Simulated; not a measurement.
# BaTiO3, r2SCAN: a self-consistent calculation at fixed positions

Program: an electronic-structure code (development build), plane waves with its own PAW datasets. The cell matches entry 9014179 of the Crystallography Open Database, at 1.000 times its volume per atom.

## Input

Lengths are in Å, energies in eV and positions fractional. Keys for the starting density, mixing and convergence are left out.

```yaml
crystal:
  lattice:
    - [4.00603344, 0.0, 0.0]
    - [0.0107709, 4.00602344, 0.0]
    - [0.0107709, 0.01074089, 4.00600344]
  atoms:
    - { symbol: Ba, position: [0.0, 0.0, 0.0] }
    - { symbol: Ti, position: [0.4864, 0.4864, 0.4864] }
    - { symbol: O, position: [0.5093, 0.5093, 0.0181] }
    - { symbol: O, position: [0.0181, 0.5093, 0.5093] }
    - { symbol: O, position: [0.5093, 0.0181, 0.5093] }
kpoints:
  mp_grid: { grid: [5, 5, 5], shift: [0.0, 0.0, 0.0] }
magnetization:
  spin_polarized: false
scf:
  occupations: { method: fermi_dirac }
  lower_state_search: "off"
hamiltonian:
  pseudopotentials: { kind: paw }
  xc: r2scan
basis:
  ecutwfc: 500
```

## Result

- Free energy: -10183.8326 eV per cell, -2036.7665 eV per atom (its zero depends on the PAW datasets)
- Energy extrapolated to zero smearing: -10183.8326 eV per cell
- Valence electrons: 40
- k-points at the start of the run: 19
- Spin: not polarised

Electrons near each atom are the smooth valence density's integral over a sphere (radii in Å: Ba 1.40, Ti 1.40, O 0.95). The spheres may overlap, only waves up to 11 Å⁻¹ are summed, and the values aren't ionic charges.

| Atom | Electrons |
|---|---|
| Ba 1 | 7.44 |
| Ti 2 | 11.85 |
| O 3 | 5.75 |
| O 4 | 5.75 |
| O 5 | 5.75 |

Long-wave Fourier components of the smooth valence density, as its integral over the cell times exp(-iG·r), in electrons:

| h k l | d, Å | Re | Im |
|---|---|---|---|
| 0 0 1 | 4.006 | -8.52 | -0.74 |
| 1 0 0 | 4.006 | -8.52 | -0.74 |
| 0 1 0 | 4.006 | -8.52 | -0.74 |
| 1 0 1 | 2.837 | 5.51 | 2.20 |
| 0 1 1 | 2.837 | 5.51 | 2.20 |
| 1 1 0 | 2.837 | 5.51 | 2.20 |
| 0 1 -1 | 2.829 | 5.49 | 0.00 |
| 1 0 -1 | 2.829 | 5.49 | 0.00 |
| 1 -1 0 | 2.829 | 5.49 | 0.00 |
| 1 1 1 | 2.319 | 7.04 | -4.02 |
| 1 1 -1 | 2.311 | 7.08 | -1.34 |
| 1 -1 1 | 2.311 | 7.08 | -1.34 |
| 1 -1 -1 | 2.311 | 7.08 | 1.34 |
| 0 0 2 | 2.003 | 14.7 | -0.62 |

This state isn't known to be the ground state.
